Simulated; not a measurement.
# La2Rh4V2O2, revPBE: a self-consistent calculation at fixed positions

Program: an electronic-structure code (development build), plane waves with its own PAW datasets. The cell is a known structure type with other elements put in, then strained and with its atoms displaced. It was generated, and needn't be a real material.

## Input

Lengths are in Å, energies in eV and positions fractional. Keys for the starting density, mixing and convergence are left out.

```yaml
crystal:
  lattice:
    - [-0.040871, 3.638965, -0.006544]
    - [5.367259, -1.881077, -0.004065]
    - [0.036345, 0.01391, -7.590254]
  atoms:
    - { symbol: La, position: [0.218227, 0.466811, 0.808756] }
    - { symbol: La, position: [0.779681, 0.539773, 0.197459] }
    - { symbol: Rh, position: [0.932855, 0.878299, 0.801585] }
    - { symbol: Rh, position: [0.058832, 0.101197, 0.208526] }
    - { symbol: Rh, position: [0.641695, 0.285479, 0.533292] }
    - { symbol: Rh, position: [0.372105, 0.734837, 0.461334] }
    - { symbol: V, position: [0.462497, 0.989531, 0.996291] }
    - { symbol: V, position: [0.985612, 0.000228, 0.498039] }
    - { symbol: O, position: [0.691867, 0.32937, 0.940614] }
    - { symbol: O, position: [0.327201, 0.673585, 0.048953] }
kpoints:
  mp_grid: { grid: [5, 4, 3], shift: [0.0, 0.0, 0.5] }
magnetization:
  spin_polarized: true
  magnetic_field: -27.36
scf:
  occupations: { method: fermi_dirac }
hamiltonian:
  pseudopotentials: { kind: paw }
  xc: revpbe
basis:
  ecutwfc: 420
```

## Result

- Free energy: -45116.4989 eV per cell, -4511.6499 eV per atom (its zero depends on the PAW datasets)
- Energy extrapolated to zero smearing: -45116.3973 eV per cell
- Valence electrons: 128
- k-points at the start of the run: 31
- Spin: collinear, with every site's spin moment under 0.01 μB

Electrons near each atom are the smooth valence density's integral over a sphere (radii in Å: La 1.40, Rh 1.40, V 1.40, O 0.95). The spheres may overlap, only waves up to 11 Å⁻¹ are summed, and the values aren't ionic charges.

| Atom | Electrons |
|---|---|
| La 1 | 8.80 |
| La 2 | 8.66 |
| Rh 3 | 16.53 |
| Rh 4 | 16.51 |
| Rh 5 | 16.38 |
| Rh 6 | 16.46 |
| V 7 | 13.48 |
| V 8 | 13.05 |
| O 9 | 5.89 |
| O 10 | 5.95 |

Long-wave Fourier components of the smooth valence density, as its integral over the cell times exp(-iG·r), in electrons:

| h k l | d, Å | Re | Im |
|---|---|---|---|
| 0 0 1 | 7.590 | -4.55 | -0.43 |
| 0 1 0 | 5.346 | 19.5 | 2.78 |
| 0 1 1 | 4.383 | -3.79 | -0.01 |
| 0 1 -1 | 4.358 | 5.81 | 3.27 |
| 0 0 2 | 3.795 | 19.8 | 3.69 |
| 1 -1 0 | 3.468 | 2.25 | -1.62 |
| 1 0 0 | 3.421 | 4.42 | 0.20 |
| 1 -1 1 | 3.156 | 2.15 | -2.83 |
| 1 -1 -1 | 3.153 | -6.54 | -0.86 |
| 1 0 1 | 3.125 | -6.03 | -3.25 |
| 1 0 -1 | 3.112 | 6.99 | -2.90 |
| 0 1 2 | 3.104 | -8.25 | 1.14 |
| 0 1 -2 | 3.086 | 13.9 | -0.74 |
| 0 2 0 | 2.673 | 1.51 | 3.65 |

This state isn't known to be the ground state.
